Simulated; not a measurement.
# Ga6Ti2, r2SCAN: a self-consistent calculation at fixed positions

Program: an electronic-structure code (development build), plane waves with its own PAW datasets. The cell is strained, with displaced atoms. It was generated, and needn't be a real material.

## Input

Lengths are in Å, energies in eV and positions fractional. Keys for the starting density, mixing and convergence are left out.

```yaml
crystal:
  lattice:
    - [-1.879903, 5.935846, 4.398606]
    - [3.814649, 0.025473, -0.00936]
    - [1.930849, 1.971007, -4.366603]
  atoms:
    - { symbol: Ga, position: [0.242494, 0.509966, 0.243994] }
    - { symbol: Ga, position: [0.758784, 0.499586, 0.749551] }
    - { symbol: Ga, position: [0.373374, 0.258419, 0.86867] }
    - { symbol: Ga, position: [0.869684, 0.253788, 0.363509] }
    - { symbol: Ga, position: [0.125063, 0.742341, 0.616633] }
    - { symbol: Ga, position: [0.619528, 0.739617, 0.123957] }
    - { symbol: Ti, position: [0.996488, 0.984994, 0.995986] }
    - { symbol: Ti, position: [0.494244, 0.992229, 0.503209] }
kpoints:
  mp_grid: { grid: [3, 5, 4], shift: [0.0, 0.5, 0.0] }
magnetization:
  spin_polarized: false
scf:
  occupations: { method: cold, width: 0.0585 }
  lower_state_search: "off"
hamiltonian:
  pseudopotentials: { kind: paw }
  xc: r2scan
basis:
  ecutwfc: 500
```

## Result

- Free energy: -27753.2506 eV per cell, -3469.1563 eV per atom (its zero depends on the PAW datasets)
- Energy extrapolated to zero smearing: -27753.2511 eV per cell
- Valence electrons: 102
- k-points at the start of the run: 31
- Spin: not polarised

Electrons near each atom are the smooth valence density's integral over a sphere (radii in Å: Ga 1.40, Ti 1.40). The spheres may overlap, only waves up to 11 Å⁻¹ are summed, and the values aren't ionic charges.

| Atom | Electrons |
|---|---|
| Ga 1 | 12.09 |
| Ga 2 | 12.09 |
| Ga 3 | 12.08 |
| Ga 4 | 12.05 |
| Ga 5 | 12.07 |
| Ga 6 | 12.06 |
| Ti 7 | 10.81 |
| Ti 8 | 10.72 |

Long-wave Fourier components of the smooth valence density, as its integral over the cell times exp(-iG·r), in electrons:

| h k l | d, Å | Re | Im |
|---|---|---|---|
| 1 0 0 | 7.226 | 0.74 | -0.27 |
| 0 0 1 | 4.672 | 0.31 | -0.16 |
| 1 0 -1 | 4.370 | -3.03 | 0.98 |
| 2 0 0 | 3.613 | -3.40 | 1.14 |
| 1 0 1 | 3.591 | -2.63 | 0.24 |
| 1 -1 -1 | 3.502 | -1.90 | -0.91 |
| 0 1 0 | 3.490 | -5.29 | 1.75 |
| 0 1 1 | 3.388 | 0.05 | 0.12 |
| 1 -1 0 | 3.349 | -1.70 | -0.36 |
| 2 0 -1 | 3.207 | 2.50 | 0.07 |
| 1 1 0 | 2.970 | 0.35 | 0.27 |
| 2 -1 -1 | 2.958 | -1.62 | -1.63 |
| 1 1 1 | 2.763 | -3.82 | -1.31 |
| 2 -1 0 | 2.727 | -4.02 | -0.83 |

This state isn't known to be the ground state.
